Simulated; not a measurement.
# PdIn2, PBE: a self-consistent calculation at fixed positions

Program: an electronic-structure code (development build), plane waves with its own PAW datasets. The cell is a known structure type with other elements put in, then strained and with its atoms displaced. It was generated, and needn't be a real material.

## Input

Lengths are in Å, energies in eV and positions fractional. Keys for the starting density, mixing and convergence are left out.

```yaml
crystal:
  lattice:
    - [0.015573, 3.185175, 3.163516]
    - [3.188066, 0.005933, 3.173156]
    - [3.20097, 3.207718, -0.006971]
  atoms:
    - { symbol: Pd, position: [0.991462, 0.009709, 0.993737] }
    - { symbol: In, position: [0.241745, 0.244636, 0.243131] }
    - { symbol: In, position: [0.755462, 0.753844, 0.730401] }
kpoints:
  mp_grid: { grid: [5, 5, 5], shift: [0.5, 0.0, 0.5] }
magnetization:
  spin_polarized: false
scf:
  occupations: { method: fermi_dirac }
  lower_state_search: "off"
hamiltonian:
  pseudopotentials: { kind: paw }
  xc: pbe
basis:
  ecutwfc: 420
```

## Result

- Free energy: -18169.6918 eV per cell, -6056.5639 eV per atom (its zero depends on the PAW datasets)
- Energy extrapolated to zero smearing: -18169.6775 eV per cell
- Valence electrons: 44
- k-points at the start of the run: 63
- Spin: not polarised

Electrons near each atom are the smooth valence density's integral over a sphere (radii in Å: Pd 1.40, In 1.40). The spheres may overlap, only waves up to 11 Å⁻¹ are summed, and the values aren't ionic charges.

| Atom | Electrons |
|---|---|
| Pd 1 | 17.46 |
| In 2 | 11.52 |
| In 3 | 11.52 |

Long-wave Fourier components of the smooth valence density, as its integral over the cell times exp(-iG·r), in electrons:

| h k l | d, Å | Re | Im |
|---|---|---|---|
| 0 0 1 | 3.693 | 12.7 | 0.46 |
| 1 1 1 | 3.682 | 12.8 | 0.37 |
| 0 1 0 | 3.673 | 13.8 | -0.82 |
| 1 0 0 | 3.658 | 14.1 | 0.73 |
| 1 0 1 | 3.193 | -3.64 | -0.32 |
| 0 1 1 | 3.187 | -3.59 | -1.66 |
| 1 1 0 | 3.172 | -3.58 | -0.30 |
| 1 1 2 | 2.266 | 19.7 | 2.63 |
| 0 1 -1 | 2.256 | 19.7 | -1.74 |
| 1 2 1 | 2.249 | 19.7 | 0.87 |
| 1 0 -1 | 2.247 | 19.7 | -0.70 |
| 1 -1 0 | 2.246 | 19.7 | 1.03 |
| 2 1 1 | 2.244 | 19.6 | 1.90 |
| 1 0 2 | 1.931 | 7.22 | 0.98 |

This state isn't known to be the ground state.
